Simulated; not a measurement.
# Ca2Sn2Si2O10, PBE: a self-consistent calculation at fixed positions

Program: an electronic-structure code (development build), plane waves with its own PAW datasets. The cell is a slab in vacuum. It was generated, and needn't be a real material.

## Input

Lengths are in Å, energies in eV and positions fractional. Keys for the starting density, mixing and convergence are left out.

```yaml
crystal:
  lattice:
    - [7.394236, 0.0, 0.0]
    - [1.449743, 5.484774, 0.0]
    - [0.0, 0.0, 16.942312]
  atoms:
    - { symbol: Ca, position: [0.867257, 0.653811, 0.143188] }
    - { symbol: Ca, position: [0.290982, 0.10129, 0.049511] }
    - { symbol: Sn, position: [0.71338, 0.193701, 0.23166] }
    - { symbol: Sn, position: [0.212474, 0.215787, 0.247523] }
    - { symbol: Si, position: [0.372545, 0.62915, 0.132401] }
    - { symbol: Si, position: [0.790521, 0.137114, 0.041229] }
    - { symbol: O, position: [0.482011, 0.101579, 0.271929] }
    - { symbol: O, position: [0.934352, 0.350163, 0.219234] }
    - { symbol: O, position: [0.235615, 0.887735, 0.171723] }
    - { symbol: O, position: [0.450877, 0.705423, 0.065685] }
    - { symbol: O, position: [0.946469, 0.855758, 0.025044] }
    - { symbol: O, position: [0.697849, 0.085663, 0.124281] }
    - { symbol: O, position: [0.869355, 0.86517, 0.272614] }
    - { symbol: O, position: [0.919129, 0.342967, 0.049896] }
    - { symbol: O, position: [0.552057, 0.570399, 0.205273] }
    - { symbol: O, position: [0.278197, 0.429702, 0.140335] }
kpoints:
  mp_grid: { grid: [3, 4, 1], shift: [0.5, 0.0, 0.0] }
magnetization:
  spin_polarized: false
scf:
  occupations: { method: fermi_dirac }
  lower_state_search: "off"
hamiltonian:
  pseudopotentials: { kind: paw }
  xc: pbe
basis:
  ecutwfc: 420
```

## Result

- Free energy: -22629.5289 eV per cell, -1414.3456 eV per atom (its zero depends on the PAW datasets)
- Energy extrapolated to zero smearing: -22629.4841 eV per cell
- Valence electrons: 116
- k-points at the start of the run: 7
- Spin: not polarised

Electrons near each atom are the smooth valence density's integral over a sphere (radii in Å: Ca 1.40, Sn 1.40, Si 1.40, O 0.95). The spheres may overlap, only waves up to 11 Å⁻¹ are summed, and the values aren't ionic charges.

| Atom | Electrons |
|---|---|
| Ca 1 | 8.59 |
| Ca 2 | 8.38 |
| Sn 3 | 12.65 |
| Sn 4 | 12.22 |
| Si 5 | 8.62 |
| Si 6 | 5.40 |
| O 7 | 5.61 |
| O 8 | 5.68 |
| O 9 | 5.74 |
| O 10 | 6.00 |
| O 11 | 5.60 |
| O 12 | 5.88 |
| O 13 | 5.47 |
| O 14 | 5.67 |
| O 15 | 5.66 |
| O 16 | 5.93 |

Long-wave Fourier components of the smooth valence density, as its integral over the cell times exp(-iG·r), in electrons:

| h k l | d, Å | Re | Im |
|---|---|---|---|
| 0 0 1 | 16.942 | 52.3 | -84.3 |
| 0 0 2 | 8.471 | -29.0 | -50.4 |
| 1 0 0 | 7.149 | 3.17 | 3.93 |
| 1 0 1 | 6.586 | 8.05 | 0.44 |
| 1 0 -1 | 6.586 | -0.08 | -1.22 |
| 0 0 3 | 5.647 | -14.2 | 8.92 |
| 0 1 0 | 5.485 | 10.6 | -16.8 |
| 1 0 2 | 5.463 | 4.32 | -4.71 |
| 1 0 -2 | 5.463 | 5.10 | -5.08 |
| 0 1 1 | 5.218 | -15.1 | -5.46 |
| 0 1 -1 | 5.218 | 18.9 | 6.73 |
| 1 1 0 | 5.014 | -4.20 | -0.68 |
| 1 1 1 | 4.808 | 3.36 | -0.39 |
| 1 1 -1 | 4.808 | 0.04 | -9.02 |

This state isn't known to be the ground state.
